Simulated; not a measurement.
# Cu4Si2Mg2S7, PBE +U: a self-consistent calculation at fixed positions

Program: an electronic-structure code (development build), plane waves with its own PAW datasets. The cell is a crystal's, with a point defect. It was generated, and needn't be a real material.

## Input

Lengths are in Å, energies in eV and positions fractional. Keys for the starting density, mixing and convergence are left out.

```yaml
crystal:
  lattice:
    - [7.488708, 0.057081, -0.115592]
    - [0.048665, 6.254227, 0.032428]
    - [-0.094439, 0.031075, 6.26545]
  atoms:
    - { symbol: Cu, position: [0.249145, 0.169373, 0.481837], spin: 1.0 }
    - { symbol: Cu, position: [0.255239, 0.827032, 0.999949], spin: 1.0 }
    - { symbol: Cu, position: [0.739926, 0.204002, 0.525102], spin: 1.0 }
    - { symbol: Cu, position: [0.746116, 0.791296, 0.017135], spin: 1.0 }
    - { symbol: Si, position: [0.99189, 0.33472, 0.914893] }
    - { symbol: Si, position: [0.515039, 0.662509, 0.489597] }
    - { symbol: Mg, position: [0.987123, 0.663049, 0.511663] }
    - { symbol: Mg, position: [0.483013, 0.341188, 0.980628] }
    - { symbol: S, position: [0.261121, 0.816296, 0.628771] }
    - { symbol: S, position: [0.781387, 0.175946, 0.144253] }
    - { symbol: S, position: [0.757996, 0.843159, 0.609383] }
    - { symbol: S, position: [0.021309, 0.333336, 0.630891] }
    - { symbol: S, position: [0.509295, 0.682251, 0.178724] }
    - { symbol: S, position: [0.986975, 0.639538, 0.104939] }
    - { symbol: S, position: [0.500096, 0.372617, 0.602361] }
kpoints:
  mp_grid: { grid: [3, 3, 3], shift: [0.0, 0.5, 0.0] }
magnetization:
  spin_polarized: true
scf:
  occupations: { method: gaussian, width: 0.0202 }
  lower_state_search: "off"
hamiltonian:
  pseudopotentials: { kind: paw }
  xc: pbe
  hubbard:
    projectors: all-electron-ortho-atomic
    sites: [{ species: Cu, l: d, u_eff: 3.15 }]
total_charge: -2
basis:
  ecutwfc: 420
```

## Result

- Free energy: -37919.2848 eV per cell, -2527.9523 eV per atom (its zero depends on the PAW datasets)
- Energy extrapolated to zero smearing: -37919.2842 eV per cell
- Valence electrons: 148
- k-points at the start of the run: 14
- Spin: collinear
- Total spin moment of the cell: about -0.1 μB

Electrons near each atom are the smooth valence density's integral over a sphere (radii in Å: Cu 1.40, Si 1.40, Mg 1.40, S 1.32). The spheres may overlap, only waves up to 11 Å⁻¹ are summed, and the values aren't ionic charges. The spin moments are the program's own, from other spheres that don't overlap.

| Atom | Electrons | Spin moment, μB |
|---|---|---|
| Cu 1 | 18.61 | 0.00 |
| Cu 2 | 18.49 | 0.00 |
| Cu 3 | 18.89 | 0.00 |
| Cu 4 | 18.93 | 0.00 |
| Si 5 | 4.15 | 0.00 |
| Si 6 | 4.46 | -0.02 |
| Mg 7 | 9.64 | 0.00 |
| Mg 8 | 8.97 | 0.00 |
| S 9 | 5.51 | -0.01 |
| S 10 | 5.39 | -0.01 |
| S 11 | 5.60 | -0.01 |
| S 12 | 6.04 | 0.00 |
| S 13 | 5.82 | 0.00 |
| S 14 | 5.65 | 0.00 |
| S 15 | 5.87 | 0.00 |

Long-wave Fourier components of the smooth valence density, as its integral over the cell times exp(-iG·r), in electrons:

| h k l | d, Å | Re | Im |
|---|---|---|---|
| 1 0 0 | 7.485 | -1.03 | 5.36 |
| 0 0 1 | 6.263 | -5.50 | 3.65 |
| 0 1 0 | 6.253 | 9.84 | 5.05 |
| 1 0 -1 | 4.878 | -11.4 | -0.54 |
| 1 1 0 | 4.836 | 1.51 | 3.52 |
| 1 -1 0 | 4.763 | -1.88 | -12.5 |
| 1 0 1 | 4.733 | -7.59 | 3.26 |
| 0 1 1 | 4.449 | 4.22 | 44.0 |
| 0 1 -1 | 4.402 | -7.22 | 45.8 |
| 1 1 -1 | 3.850 | 6.50 | -3.80 |
| 1 -1 -1 | 3.842 | 3.78 | 5.96 |
| 1 1 1 | 3.807 | 2.01 | 2.69 |
| 2 0 0 | 3.743 | -41.3 | 2.17 |
| 1 -1 1 | 3.742 | 6.36 | -1.80 |

This state isn't known to be the ground state.
